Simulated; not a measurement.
# LaNVIr3, LDA: a self-consistent calculation at fixed positions

Program: an electronic-structure code (development build), plane waves with its own PAW datasets. The cell is a stack of two films. It was generated, and needn't be a real material.

## Input

Lengths are in Å, energies in eV and positions fractional. Keys for the starting density, mixing and convergence are left out.

```yaml
crystal:
  lattice:
    - [3.786652, 0.036658, -0.009631]
    - [-0.036658, -3.800353, -0.038973]
    - [-0.019221, 0.077778, 7.465951]
  atoms:
    - { symbol: La, position: [0.817086, 0.55142, 0.158176] }
    - { symbol: "N", position: [0.313703, 0.057634, 0.175089] }
    - { symbol: V, position: [0.93901, 0.742969, 0.780848] }
    - { symbol: Ir, position: [0.959913, 0.200564, 0.542646] }
    - { symbol: Ir, position: [0.43196, 0.20044, 0.796587] }
    - { symbol: Ir, position: [0.462423, 0.714341, 0.544091] }
kpoints:
  mp_grid: { grid: [5, 5, 3], shift: [0.5, 0.0, 0.0] }
magnetization:
  spin_polarized: false
scf:
  occupations: { method: gaussian, width: 0.0437 }
hamiltonian:
  pseudopotentials: { kind: paw }
  xc: lda
basis:
  ecutwfc: 420
```

## Result

- Free energy: -44299.2484 eV per cell, -7383.2081 eV per atom (its zero depends on the PAW datasets)
- Energy extrapolated to zero smearing: -44299.2464 eV per cell
- Valence electrons: 80
- k-points at the start of the run: 38
- Spin: not polarised

Electrons near each atom are the smooth valence density's integral over a sphere (radii in Å: La 1.40, N 1.02, V 1.40, Ir 1.40). The spheres may overlap, only waves up to 11 Å⁻¹ are summed, and the values aren't ionic charges.

| Atom | Electrons |
|---|---|
| La 1 | 8.21 |
| N 2 | 4.47 |
| V 3 | 12.47 |
| Ir 4 | 16.07 |
| Ir 5 | 16.02 |
| Ir 6 | 16.08 |

Long-wave Fourier components of the smooth valence density, as its integral over the cell times exp(-iG·r), in electrons:

| h k l | d, Å | Re | Im |
|---|---|---|---|
| 0 0 1 | 7.465 | -15.9 | 23.0 |
| 0 1 0 | 3.799 | 2.65 | -1.21 |
| 1 0 0 | 3.786 | -1.35 | 0.28 |
| 0 0 2 | 3.732 | -3.10 | -10.5 |
| 0 1 -1 | 3.415 | -2.12 | -5.21 |
| 1 0 -1 | 3.384 | -2.59 | 1.85 |
| 1 0 1 | 3.369 | 0.78 | -1.89 |
| 0 1 1 | 3.358 | 0.23 | 2.45 |
| 1 -1 0 | 2.708 | 3.55 | -4.60 |
| 0 1 -2 | 2.691 | -3.92 | -1.29 |
| 1 0 -2 | 2.665 | -1.06 | 2.92 |
| 1 1 0 | 2.656 | -4.67 | -6.42 |
| 1 0 2 | 2.651 | 1.65 | -0.89 |
| 0 1 2 | 2.635 | 0.30 | 1.61 |

This state isn't known to be the ground state.
